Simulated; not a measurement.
# Se9, r2SCAN: a self-consistent calculation at fixed positions

Program: an electronic-structure code (development build), plane waves with its own PAW datasets. The cell is a known structure type with other elements put in, at an estimated volume. It was generated, and needn't be a real material.

## Input

Lengths are in Å, energies in eV and positions fractional. Keys for the starting density, mixing and convergence are left out.

```yaml
crystal:
  lattice:
    - [3.852845, 6.673322, 0.0]
    - [-3.852845, 6.673322, 0.0]
    - [0.0, 0.0, 4.676193]
  atoms:
    - { symbol: Se, position: [0.7727, 0.534, 0.6105] }
    - { symbol: Se, position: [0.6933, 0.7727, 0.27717] }
    - { symbol: Se, position: [0.534, 0.6933, 0.94383] }
    - { symbol: Se, position: [0.3067, 0.466, 0.3895] }
    - { symbol: Se, position: [0.466, 0.2273, 0.72283] }
    - { symbol: Se, position: [0.2273, 0.3067, 0.05617] }
    - { symbol: Se, position: [0.8755, 0.1245, 0.16667] }
    - { symbol: Se, position: [0.0, 0.8755, 0.83334] }
    - { symbol: Se, position: [0.1245, 0.0, 0.5] }
kpoints:
  mp_grid: { grid: [3, 3, 4], shift: [0.0, 0.0, 0.5] }
magnetization:
  spin_polarized: false
scf:
  occupations: { method: fermi_dirac }
  lower_state_search: "off"
hamiltonian:
  pseudopotentials: { kind: paw }
  xc: r2scan
basis:
  ecutwfc: 500
```

## Result

- Free energy: -49302.3424 eV per cell, -5478.0380 eV per atom (its zero depends on the PAW datasets)
- Energy extrapolated to zero smearing: -49302.3424 eV per cell
- Valence electrons: 144
- k-points at the start of the run: 8
- Spin: not polarised

Electrons near each atom are the smooth valence density's integral over a sphere (radii in Å: Se 1.40). The spheres may overlap, only waves up to 11 Å⁻¹ are summed, and the values aren't ionic charges.

| Atom | Electrons |
|---|---|
| Se 1 | 15.17 |
| Se 2 | 15.17 |
| Se 3 | 15.17 |
| Se 4 | 15.17 |
| Se 5 | 15.17 |
| Se 6 | 15.17 |
| Se 7 | 15.12 |
| Se 8 | 15.12 |
| Se 9 | 15.12 |

Long-wave Fourier components of the smooth valence density, as its integral over the cell times exp(-iG·r), in electrons:

| h k l | d, Å | Re | Im |
|---|---|---|---|
| 0 1 0 | 6.673 | 0.71 | 0.00 |
| 1 0 0 | 6.673 | 0.71 | 0.00 |
| 1 1 0 | 6.673 | 0.71 | 0.00 |
| 1 2 0 | 3.853 | 54.4 | 2.83 |
| 1 -1 0 | 3.853 | 54.4 | 2.83 |
| 2 1 0 | 3.853 | 54.4 | -2.83 |
| 0 1 1 | 3.830 | 3.83 | 0.00 |
| 0 1 -1 | 3.830 | 8.45 | 0.00 |
| 1 0 1 | 3.830 | -1.92 | -3.32 |
| 1 0 -1 | 3.830 | -4.22 | 7.32 |
| 1 1 1 | 3.830 | -4.22 | 7.32 |
| 1 1 -1 | 3.830 | -1.92 | -3.32 |
| 0 2 0 | 3.337 | -6.77 | 0.00 |
| 2 0 0 | 3.337 | -6.77 | 0.00 |

This state isn't known to be the ground state.
